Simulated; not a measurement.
# CrLiO2, a composed functional: a self-consistent calculation at fixed positions

Program: an electronic-structure code (development build), plane waves with its own PAW datasets. The cell is a known structure type with other elements put in, at an estimated volume. It was generated, and needn't be a real material.

## Input

Lengths are in Å, energies in eV and positions fractional. Keys for the starting density, mixing and convergence are left out.

```yaml
crystal:
  lattice:
    - [3.040302, 0.0, 0.0]
    - [-1.520151, 0.877661, 4.798713]
    - [1.520151, -2.632982, 0.0]
  atoms:
    - { symbol: Cr, position: [0.0, 0.0, 0.0] }
    - { symbol: Li, position: [0.5, 0.5, 0.5] }
    - { symbol: O, position: [0.25, 0.75, 0.25] }
    - { symbol: O, position: [0.75, 0.25, 0.75] }
kpoints:
  mp_grid: { grid: [7, 4, 7], shift: [0.5, 0.0, 0.5] }
magnetization:
  spin_polarized: false
scf:
  occupations: { method: methfessel_paxton, width: 0.1292 }
  lower_state_search: "off"
hamiltonian:
  pseudopotentials: { kind: paw }
  xc: { exchange: { pbe: 0.85, rpbe: 0.15 }, correlation: pbe }
basis:
  ecutwfc: 420
```

## Result

- Free energy: -4720.1199 eV per cell, -1180.0300 eV per atom (its zero depends on the PAW datasets)
- Energy extrapolated to zero smearing: -4720.1208 eV per cell
- Valence electrons: 29
- k-points at the start of the run: 60
- Spin: not polarised

Electrons near each atom are the smooth valence density's integral over a sphere (radii in Å: Cr 1.40, Li 1.40, O 0.95). The spheres may overlap, only waves up to 11 Å⁻¹ are summed, and the values aren't ionic charges.

| Atom | Electrons |
|---|---|
| Cr 1 | 13.43 |
| Li 2 | 3.28 |
| O 3 | 5.62 |
| O 4 | 5.62 |

Long-wave Fourier components of the smooth valence density, as its integral over the cell times exp(-iG·r), in electrons:

| h k l | d, Å | Re | Im |
|---|---|---|---|
| 0 1 0 | 4.799 | 9.21 | 0.00 |
| 0 0 1 | 2.590 | 6.65 | 0.00 |
| 1 0 0 | 2.590 | 6.65 | 0.00 |
| 1 -1 1 | 2.590 | 6.66 | 0.00 |
| 0 1 -1 | 2.473 | 2.08 | 0.00 |
| 1 0 1 | 2.473 | 2.08 | 0.00 |
| 1 -1 0 | 2.473 | 2.08 | 0.00 |
| 0 2 0 | 2.399 | 2.06 | 0.00 |
| 0 1 1 | 2.125 | 15.0 | 0.00 |
| 1 1 0 | 2.125 | 15.0 | 0.00 |
| 1 -2 1 | 2.125 | 15.0 | 0.00 |
| 1 1 1 | 1.943 | 4.96 | 0.00 |
| 1 -2 0 | 1.943 | 4.95 | 0.00 |
| 0 2 -1 | 1.943 | 4.95 | 0.00 |

This state isn't known to be the ground state.
